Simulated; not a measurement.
# H2K2F8, r2SCAN: a self-consistent calculation at fixed positions

Program: an electronic-structure code (development build), plane waves with its own PAW datasets. The cell is a known structure type with other elements put in, at an estimated volume, with no exact symmetry. It was generated, and needn't be a real material.

## Input

Lengths are in Å, energies in eV and positions fractional. Keys for the starting density, mixing and convergence are left out.

```yaml
crystal:
  lattice:
    - [-0.14351633, 5.52169872, -0.07065515]
    - [5.60271579, -0.14351633, 0.02146709]
    - [2.7101531, 2.75309321, -5.09418979]
  atoms:
    - { symbol: H, position: [0.51547, 0.045998, 0.952443] }
    - { symbol: H, position: [0.993505, 0.546385, 0.004897] }
    - { symbol: K, position: [0.694079, 0.707245, 0.516196] }
    - { symbol: K, position: [0.244747, 0.249653, 0.491104] }
    - { symbol: F, position: [0.51319, 0.015565, 0.251021] }
    - { symbol: F, position: [0.052309, 0.209919, 0.242115] }
    - { symbol: F, position: [0.218232, 0.731257, 0.252979] }
    - { symbol: F, position: [0.705353, 0.539276, 0.291229] }
    - { symbol: F, position: [0.965106, 0.746559, 0.753854] }
    - { symbol: F, position: [0.447904, 0.95063, 0.799491] }
    - { symbol: F, position: [0.233108, 0.405293, 0.823507] }
    - { symbol: F, position: [0.805659, 0.269597, 0.771146] }
kpoints:
  mp_grid: { grid: [4, 4, 4], shift: [0.5, 0.0, 0.0] }
magnetization:
  spin_polarized: false
scf:
  occupations: { method: fermi_dirac, width: 0.0182 }
  lower_state_search: "off"
hamiltonian:
  pseudopotentials: { kind: paw }
  xc: r2scan
basis:
  ecutwfc: 500
```

## Result

- Free energy: -9580.4630 eV per cell, -798.3719 eV per atom (its zero depends on the PAW datasets)
- Energy extrapolated to zero smearing: -9580.4476 eV per cell
- Valence electrons: 76
- k-points at the start of the run: 32
- Spin: not polarised

Electrons near each atom are the smooth valence density's integral over a sphere (radii in Å: H 0.66, K 1.40, F 0.96). The spheres may overlap, only waves up to 11 Å⁻¹ are summed, and the values aren't ionic charges.

| Atom | Electrons |
|---|---|
| H 1 | 0.35 |
| H 2 | 0.27 |
| K 3 | 8.12 |
| K 4 | 7.98 |
| F 5 | 6.47 |
| F 6 | 6.46 |
| F 7 | 6.44 |
| F 8 | 6.60 |
| F 9 | 6.51 |
| F 10 | 6.53 |
| F 11 | 6.47 |
| F 12 | 6.53 |

Long-wave Fourier components of the smooth valence density, as its integral over the cell times exp(-iG·r), in electrons:

| h k l | d, Å | Re | Im |
|---|---|---|---|
| 0 0 1 | 5.068 | -8.45 | -0.26 |
| 0 1 0 | 4.914 | -0.94 | -0.72 |
| 1 0 1 | 4.896 | -0.78 | -0.04 |
| 0 1 1 | 4.886 | 4.15 | -3.20 |
| 1 0 0 | 4.794 | 0.06 | -2.83 |
| 1 -1 0 | 4.033 | -2.08 | 0.24 |
| 1 1 1 | 3.831 | -4.84 | 1.98 |
| 1 -1 1 | 3.192 | -13.7 | 1.02 |
| 1 -1 -1 | 3.121 | -12.2 | 4.74 |
| 1 1 2 | 3.075 | -6.85 | -1.95 |
| 1 1 0 | 3.037 | -14.8 | -7.46 |
| 1 0 2 | 2.914 | -1.38 | -2.60 |
| 0 1 -1 | 2.901 | 1.05 | -1.01 |
| 0 1 2 | 2.884 | -0.65 | -3.58 |

This state isn't known to be the ground state.
